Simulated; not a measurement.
# Be4Li4P4, a composed functional: a self-consistent calculation at fixed positions

Program: an electronic-structure code (development build), plane waves with its own PAW datasets. The cell is strained, with displaced atoms. It was generated, and needn't be a real material.

## Input

Lengths are in Å, energies in eV and positions fractional. Keys for the starting density, mixing and convergence are left out.

```yaml
crystal:
  lattice:
    - [7.220072, -0.010325, -0.026442]
    - [-0.005162, 3.55847, -0.003426]
    - [-0.022048, -0.005713, 5.939436]
  atoms:
    - { symbol: Be, position: [0.006432, 0.020889, 0.008133] }
    - { symbol: Be, position: [0.472091, 0.989388, 0.006863] }
    - { symbol: Be, position: [0.247966, 0.494259, 0.000504] }
    - { symbol: Be, position: [0.749522, 0.488002, 0.996054] }
    - { symbol: Li, position: [0.233244, 0.963746, 0.645941] }
    - { symbol: Li, position: [0.747405, 0.988988, 0.650495] }
    - { symbol: Li, position: [0.010338, 0.473803, 0.319552] }
    - { symbol: Li, position: [0.511899, 0.504574, 0.346593] }
    - { symbol: P, position: [0.251552, 0.016459, 0.223856] }
    - { symbol: P, position: [0.746248, 0.978171, 0.211001] }
    - { symbol: P, position: [0.008563, 0.48503, 0.772862] }
    - { symbol: P, position: [0.49539, 0.48967, 0.762993] }
kpoints:
  mp_grid: { grid: [3, 5, 3], shift: [0.5, 0.5, 0.0] }
magnetization:
  spin_polarized: false
scf:
  occupations: { method: fermi_dirac }
  lower_state_search: "off"
hamiltonian:
  pseudopotentials: { kind: paw }
  xc: { exchange: { rpw86: 0.74, rpbe: 0.26 }, correlation: pbe }
basis:
  ecutwfc: 420
```

## Result

- Free energy: -4272.7759 eV per cell, -356.0647 eV per atom (its zero depends on the PAW datasets)
- Energy extrapolated to zero smearing: -4272.7759 eV per cell
- Valence electrons: 40
- k-points at the start of the run: 23
- Spin: not polarised

Electrons near each atom are the smooth valence density's integral over a sphere (radii in Å: Be 1.31, Li 1.40, P 1.39). The spheres may overlap, only waves up to 11 Å⁻¹ are summed, and the values aren't ionic charges.

| Atom | Electrons |
|---|---|
| Be 1 | 2.27 |
| Be 2 | 2.26 |
| Be 3 | 2.32 |
| Be 4 | 2.20 |
| Li 5 | 2.89 |
| Li 6 | 2.76 |
| Li 7 | 2.87 |
| Li 8 | 2.86 |
| P 9 | 4.91 |
| P 10 | 4.81 |
| P 11 | 4.78 |
| P 12 | 4.72 |

Long-wave Fourier components of the smooth valence density, as the integral over the cell of the density times exp(-iG·r), in electrons:

| h k l | d, Å | Re | Im |
|---|---|---|---|
| 1 0 0 | 7.220 | 0.12 | -0.66 |
| 0 0 1 | 5.939 | 2.81 | -0.26 |
| 1 0 -1 | 4.603 | 0.27 | -0.03 |
| 1 0 1 | 4.570 | 0.60 | 0.02 |
| 2 0 0 | 3.610 | -0.09 | -1.08 |
| 0 1 0 | 3.558 | -0.04 | -0.16 |
| 1 -1 0 | 3.196 | 0.37 | 0.59 |
| 1 1 0 | 3.188 | -0.12 | -0.50 |
| 2 0 -1 | 3.095 | 0.00 | -0.99 |
| 2 0 1 | 3.075 | -0.07 | 2.17 |
| 0 1 -1 | 3.055 | 0.30 | 1.19 |
| 0 1 1 | 3.050 | -0.35 | -1.89 |
| 0 0 2 | 2.970 | -7.53 | -1.11 |
| 1 -1 -1 | 2.816 | -0.32 | 0.37 |

This state isn't known to be the ground state.
